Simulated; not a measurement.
# Y2O8Ta2, LDA: a self-consistent calculation at fixed positions

Program: an electronic-structure code (development build), plane waves with its own PAW datasets. The cell is a slab in vacuum. It was generated, and needn't be a real material.

## Input

Lengths are in Å, energies in eV and positions fractional. Keys for the starting density, mixing and convergence are left out.

```yaml
crystal:
  lattice:
    - [5.302293, 0.0, 0.0]
    - [-0.615207, -5.032548, 0.0]
    - [0.0, 0.0, 21.63372316]
  atoms:
    - { symbol: "Y", position: [0.241875, 0.000955, 0.60709491] }
    - { symbol: "Y", position: [0.747671, 0.995527, 0.47129445] }
    - { symbol: O, position: [0.485504, 0.270849, 0.5249582] }
    - { symbol: O, position: [0.002281, 0.736494, 0.52462414] }
    - { symbol: O, position: [0.501216, 0.724891, 0.5587344] }
    - { symbol: O, position: [0.985836, 0.268131, 0.55649869] }
    - { symbol: Ta, position: [0.244299, 0.498988, 0.49152693] }
    - { symbol: Ta, position: [0.73937, 0.506448, 0.59128876] }
    - { symbol: O, position: [0.097299, 0.246594, 0.43431377] }
    - { symbol: O, position: [0.394455, 0.756692, 0.43506207] }
    - { symbol: O, position: [0.899382, 0.74352, 0.39290509] }
    - { symbol: O, position: [0.599023, 0.246633, 0.39461048] }
kpoints:
  mp_grid: { grid: [4, 4, 1], shift: [0.0, 0.0, 0.0] }
magnetization:
  spin_polarized: false
scf:
  occupations: { method: fermi_dirac }
  lower_state_search: "off"
hamiltonian:
  pseudopotentials: { kind: paw }
  xc: lda
efield:
  axis: 3
  dipole_correction: true
basis:
  ecutwfc: 420
```

## Result

- Free energy: -31295.9294 eV per cell, -2607.9941 eV per atom (its zero depends on the PAW datasets)
- Energy extrapolated to zero smearing: -31295.6990 eV per cell
- Valence electrons: 96
- k-points at the start of the run: 10
- Spin: not polarised

Electrons near each atom are the smooth valence density's integral over a sphere (radii in Å: Y 1.40, O 0.95, Ta 1.40). The spheres may overlap, only waves up to 11 Å⁻¹ are summed, and the values aren't ionic charges.

| Atom | Electrons |
|---|---|
| Y 1 | 8.76 |
| Y 2 | 9.04 |
| O 3 | 5.71 |
| O 4 | 5.71 |
| O 5 | 5.75 |
| O 6 | 5.71 |
| Ta 7 | 12.03 |
| Ta 8 | 11.24 |
| O 9 | 5.59 |
| O 10 | 5.59 |
| O 11 | 5.16 |
| O 12 | 5.17 |

Long-wave Fourier components of the smooth valence density, as the integral over the cell of the density times exp(-iG·r), in electrons:

| h k l | d, Å | Re | Im |
|---|---|---|---|
| 0 0 1 | 21.634 | -85.7 | 4.76 |
| 0 0 2 | 10.817 | 59.4 | -7.23 |
| 0 0 3 | 7.211 | -27.8 | 6.92 |
| 0 0 4 | 5.408 | 1.76 | -5.05 |
| 1 0 0 | 5.263 | 0.13 | -0.04 |
| 1 0 1 | 5.114 | 1.47 | 0.64 |
| 1 0 -1 | 5.114 | -1.75 | 1.23 |
| 0 1 0 | 5.032 | -6.00 | 0.48 |
| 0 1 1 | 4.902 | 5.83 | -2.48 |
| 0 1 -1 | 4.902 | 6.20 | 1.75 |
| 1 0 2 | 4.733 | -1.45 | -2.72 |
| 1 0 -2 | 4.733 | 1.82 | -3.64 |
| 0 1 2 | 4.563 | -5.59 | 4.37 |
| 0 1 -2 | 4.563 | -6.22 | -4.17 |

This state isn't known to be the ground state.
